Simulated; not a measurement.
# Sn2Cd2S8Li3, r2SCAN: a self-consistent calculation at fixed positions

Program: an electronic-structure code (development build), plane waves with its own PAW datasets. The cell is a crystal's, with a point defect. It was generated, and needn't be a real material.

## Input

Lengths are in Å, energies in eV and positions fractional. Keys for the starting density, mixing and convergence are left out.

```yaml
crystal:
  lattice:
    - [7.928434, -0.011895, -0.000743]
    - [-0.010419, 6.663325, 0.047881]
    - [-0.000606, 0.044585, 6.372332]
  atoms:
    - { symbol: Sn, position: [0.466115, 0.149324, 0.796017] }
    - { symbol: Sn, position: [0.99013, 0.827672, 0.356581] }
    - { symbol: Cd, position: [0.499854, 0.832034, 0.293649] }
    - { symbol: Cd, position: [0.967925, 0.143469, 0.812015] }
    - { symbol: S, position: [0.447319, 0.223358, 0.198727] }
    - { symbol: S, position: [0.009105, 0.841467, 0.686463] }
    - { symbol: S, position: [0.519655, 0.839001, 0.700807] }
    - { symbol: S, position: [0.031594, 0.141288, 0.21143] }
    - { symbol: S, position: [0.252961, 0.380748, 0.70434] }
    - { symbol: S, position: [0.232776, 0.659848, 0.163655] }
    - { symbol: S, position: [0.755794, 0.35795, 0.698917] }
    - { symbol: S, position: [0.782533, 0.618284, 0.201576] }
    - { symbol: Li, position: [0.256115, 0.359022, 0.307706] }
    - { symbol: Li, position: [0.240043, 0.643499, 0.745488] }
    - { symbol: Li, position: [0.709033, 0.688419, 0.812305] }
kpoints:
  mp_grid: { grid: [3, 3, 3], shift: [0.5, 0.0, 0.5] }
magnetization:
  spin_polarized: false
scf:
  occupations: { method: cold, width: 0.0364 }
  lower_state_search: "off"
hamiltonian:
  pseudopotentials: { kind: paw }
  xc: r2scan
basis:
  ecutwfc: 500
```

## Result

- Free energy: -36481.7335 eV per cell, -2432.1156 eV per atom (its zero depends on the PAW datasets)
- Energy extrapolated to zero smearing: -36481.7322 eV per cell
- Valence electrons: 125
- k-points at the start of the run: 14
- Spin: not polarised

Electrons near each atom are the smooth valence density's integral over a sphere (radii in Å: Sn 1.40, Cd 1.40, S 1.32, Li 1.40). The spheres may overlap, only waves up to 11 Å⁻¹ are summed, and the values aren't ionic charges.

| Atom | Electrons |
|---|---|
| Sn 1 | 12.31 |
| Sn 2 | 12.66 |
| Cd 3 | 18.62 |
| Cd 4 | 18.98 |
| S 5 | 5.26 |
| S 6 | 5.80 |
| S 7 | 5.58 |
| S 8 | 5.35 |
| S 9 | 5.51 |
| S 10 | 5.33 |
| S 11 | 5.28 |
| S 12 | 5.24 |
| Li 13 | 3.69 |
| Li 14 | 3.72 |
| Li 15 | 3.32 |

Long-wave Fourier components of the smooth valence density, as its integral over the cell times exp(-iG·r), in electrons:

| h k l | d, Å | Re | Im |
|---|---|---|---|
| 1 0 0 | 7.928 | 1.30 | -3.47 |
| 0 1 0 | 6.663 | 24.7 | 4.70 |
| 0 0 1 | 6.372 | -1.60 | 3.99 |
| 1 -1 0 | 5.109 | 5.19 | 10.2 |
| 1 1 0 | 5.093 | -0.83 | -5.91 |
| 1 0 -1 | 4.967 | 5.17 | -10.9 |
| 1 0 1 | 4.966 | -3.85 | 10.9 |
| 0 1 1 | 4.638 | 33.3 | -12.4 |
| 0 1 -1 | 4.573 | -34.2 | -18.8 |
| 1 -1 -1 | 4.007 | 1.56 | 0.89 |
| 1 1 1 | 3.999 | -0.57 | 5.88 |
| 1 -1 1 | 3.965 | -0.88 | 5.27 |
| 2 0 0 | 3.964 | 41.3 | 10.9 |
| 1 1 -1 | 3.958 | 4.48 | -14.5 |

This state isn't known to be the ground state.
